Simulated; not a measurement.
# Pd4Mg4, PBE: a self-consistent calculation at fixed positions

Program: an electronic-structure code (development build), plane waves with its own PAW datasets. The cell is strained, with displaced atoms. It was generated, and needn't be a real material.

## Input

Lengths are in Å, energies in eV and positions fractional. Keys for the starting density, mixing and convergence are left out.

```yaml
crystal:
  lattice:
    - [6.115942, 0.008159, -0.036704]
    - [0.008159, 6.25252, -0.091863]
    - [-0.018352, -0.045931, 3.110667]
  atoms:
    - { symbol: Pd, position: [0.245137, 0.245719, 0.519746] }
    - { symbol: Pd, position: [0.251476, 0.749764, 0.545642] }
    - { symbol: Pd, position: [0.736925, 0.253093, 0.494172] }
    - { symbol: Pd, position: [0.753555, 0.75826, 0.486007] }
    - { symbol: Mg, position: [0.008743, 0.009678, 0.001235] }
    - { symbol: Mg, position: [0.00821, 0.489685, 0.009132] }
    - { symbol: Mg, position: [0.502574, 0.988031, 0.056196] }
    - { symbol: Mg, position: [0.493459, 0.531503, 0.047571] }
kpoints:
  mp_grid: { grid: [3, 3, 6], shift: [0.5, 0.0, 0.0] }
magnetization:
  spin_polarized: false
scf:
  occupations: { method: fermi_dirac }
  lower_state_search: "off"
hamiltonian:
  pseudopotentials: { kind: paw }
  xc: pbe
basis:
  ecutwfc: 420
```

## Result

- Free energy: -35591.7271 eV per cell, -4448.9659 eV per atom (its zero depends on the PAW datasets)
- Energy extrapolated to zero smearing: -35591.6831 eV per cell
- Valence electrons: 112
- k-points at the start of the run: 28
- Spin: not polarised

Electrons near each atom are the smooth valence density's integral over a sphere (radii in Å: Pd 1.40, Mg 1.40). The spheres may overlap, only waves up to 11 Å⁻¹ are summed, and the values aren't ionic charges.

| Atom | Electrons |
|---|---|
| Pd 1 | 17.41 |
| Pd 2 | 17.46 |
| Pd 3 | 17.35 |
| Pd 4 | 17.41 |
| Mg 5 | 9.38 |
| Mg 6 | 9.34 |
| Mg 7 | 9.42 |
| Mg 8 | 9.41 |

Long-wave Fourier components of the smooth valence density, as its integral over the cell times exp(-iG·r), in electrons:

| h k l | d, Å | Re | Im |
|---|---|---|---|
| 0 1 0 | 6.250 | 1.09 | 1.30 |
| 1 0 0 | 6.116 | -0.64 | -1.23 |
| 1 1 0 | 4.377 | -0.11 | -1.82 |
| 1 -1 0 | 4.366 | -0.08 | 2.91 |
| 0 2 0 | 3.125 | -19.8 | -0.64 |
| 0 0 1 | 3.110 | -19.2 | -1.76 |
| 2 0 0 | 3.058 | -18.6 | -3.11 |
| 0 1 -1 | 2.817 | 0.01 | 1.40 |
| 1 2 0 | 2.786 | -1.40 | 0.86 |
| 1 0 -1 | 2.785 | -4.65 | -5.34 |
| 1 -2 0 | 2.780 | 3.23 | -2.44 |
| 1 0 1 | 2.759 | 6.84 | 2.63 |
| 0 1 1 | 2.752 | -1.24 | 1.26 |
| 2 1 0 | 2.749 | -3.81 | 0.07 |

This state isn't known to be the ground state.
